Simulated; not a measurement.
# Pr, PBE: a self-consistent calculation at fixed positions

Program: an electronic-structure code (development build), plane waves with its own PAW datasets. The system is an isolated atom, molecule or cluster in a periodic box.

## Input

Lengths are in Å, energies in eV and positions fractional. Keys for the starting density, mixing and convergence are left out.

```yaml
crystal:
  lattice:
    - [9.763383, 0.0, 0.0]
    - [0.0, 9.763383, 0.0]
    - [0.0, 0.0, 9.763383]
  atoms:
    - { symbol: Pr, position: [0.5, 0.5, 0.5], spin: 3.0 }
kpoints:
  mp_grid: { grid: [1, 1, 1], shift: [0.0, 0.0, 0.0] }
magnetization:
  spin_polarized: true
scf:
  occupations: { method: gaussian, width: 0.1124 }
hamiltonian:
  pseudopotentials: { kind: paw }
  xc: pbe
basis:
  ecutwfc: 420
```

## Result

- Free energy: -6931.2730 eV per cell, -6931.2730 eV per atom (its zero depends on the PAW datasets)
- Energy extrapolated to zero smearing: -6931.2609 eV per cell
- Valence electrons: 13
- k-points at the start of the run: 1 (the crystal's symmetry wasn't imposed)
- Spin: collinear
- Total spin moment of the cell: about 3.0 μB

Electrons near each atom are the smooth valence density's integral over a sphere (radii in Å: Pr 1.40). The spheres may overlap, only waves up to 11 Å⁻¹ are summed, and the values aren't ionic charges. The spin moments are the program's own, from other spheres that don't overlap.

| Atom | Electrons | Spin moment, μB |
|---|---|---|
| Pr 1 | 10.39 | 3.00 |

Long-wave Fourier components of the smooth valence density, as its integral over the cell times exp(-iG·r), in electrons:

| h k l | d, Å | Re | Im |
|---|---|---|---|
| 0 0 1 | 9.763 | -11.6 | 0.00 |
| 0 1 0 | 9.763 | -11.6 | 0.00 |
| 1 0 0 | 9.763 | -11.6 | 0.00 |
| 0 1 1 | 6.904 | 10.5 | 0.00 |
| 0 1 -1 | 6.904 | 10.5 | 0.00 |
| 1 0 1 | 6.904 | 10.5 | 0.00 |
| 1 0 -1 | 6.904 | 10.5 | 0.00 |
| 1 1 0 | 6.904 | 10.5 | 0.00 |
| 1 -1 0 | 6.904 | 10.5 | 0.00 |
| 1 1 1 | 5.637 | -9.67 | 0.00 |
| 1 1 -1 | 5.637 | -9.67 | 0.00 |
| 1 -1 1 | 5.637 | -9.67 | 0.00 |
| 1 -1 -1 | 5.637 | -9.67 | 0.00 |
| 0 0 2 | 4.882 | 8.97 | 0.00 |

This state isn't known to be the ground state.
